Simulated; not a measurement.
# SePb2Cl6, r2SCAN: a self-consistent calculation at fixed positions

Program: an electronic-structure code (development build), plane waves with its own PAW datasets. The cell is a known structure type with other elements put in, then strained and with its atoms displaced. It was generated, and needn't be a real material.

## Input

Lengths are in Å, energies in eV and positions fractional. Keys for the starting density, mixing and convergence are left out.

```yaml
crystal:
  lattice:
    - [0.038551, 4.74171, 4.928309]
    - [5.142702, -0.035264, 5.002123]
    - [5.063563, 4.736386, 0.043875]
  atoms:
    - { symbol: Se, position: [0.999583, 0.007656, 0.002396] }
    - { symbol: Pb, position: [0.255212, 0.251144, 0.243613] }
    - { symbol: Pb, position: [0.741978, 0.746661, 0.748956] }
    - { symbol: Cl, position: [0.755192, 0.234495, 0.251976] }
    - { symbol: Cl, position: [0.250508, 0.7382, 0.253357] }
    - { symbol: Cl, position: [0.244994, 0.747655, 0.764328] }
    - { symbol: Cl, position: [0.772847, 0.225215, 0.755443] }
    - { symbol: Cl, position: [0.253242, 0.244479, 0.752939] }
    - { symbol: Cl, position: [0.7699, 0.761512, 0.236303] }
kpoints:
  mp_grid: { grid: [3, 3, 3], shift: [0.0, 0.0, 0.0] }
magnetization:
  spin_polarized: false
scf:
  occupations: { method: tetrahedron }
  lower_state_search: "off"
hamiltonian:
  pseudopotentials: { kind: paw }
  xc: r2scan
basis:
  ecutwfc: 500
```

## Result

- Free energy: -35824.7035 eV per cell, -3980.5226 eV per atom (its zero depends on the PAW datasets)
- Valence electrons: 86
- k-points at the start of the run: 14
- Spin: not polarised

Electrons near each atom are the smooth valence density's integral over a sphere (radii in Å: Se 1.40, Pb 1.40, Cl 1.28). The spheres may overlap, only waves up to 11 Å⁻¹ are summed, and the values aren't ionic charges.

| Atom | Electrons |
|---|---|
| Se 1 | 15.05 |
| Pb 2 | 11.67 |
| Pb 3 | 11.67 |
| Cl 4 | 6.19 |
| Cl 5 | 6.19 |
| Cl 6 | 6.17 |
| Cl 7 | 6.23 |
| Cl 8 | 6.17 |
| Cl 9 | 6.20 |

Long-wave Fourier components of the smooth valence density, as its integral over the cell times exp(-iG·r), in electrons:

| h k l | d, Å | Re | Im |
|---|---|---|---|
| 0 1 0 | 5.754 | 15.2 | -0.55 |
| 1 1 1 | 5.699 | 16.3 | -0.85 |
| 1 0 0 | 5.644 | 14.7 | -0.16 |
| 0 0 1 | 5.637 | 15.4 | -0.20 |
| 0 1 1 | 5.083 | 3.15 | -0.42 |
| 1 1 0 | 4.942 | 3.40 | 1.11 |
| 1 0 1 | 4.756 | 3.43 | -0.73 |
| 1 2 1 | 3.586 | 20.3 | 0.74 |
| 1 0 -1 | 3.502 | 20.2 | 0.03 |
| 1 -1 0 | 3.487 | 20.2 | 2.22 |
| 1 1 2 | 3.459 | 19.9 | 0.48 |
| 0 1 -1 | 3.438 | 20.1 | -0.52 |
| 2 1 1 | 3.417 | 20.1 | 1.69 |
| 0 2 1 | 3.066 | 11.0 | -1.10 |

This state isn't known to be the ground state.
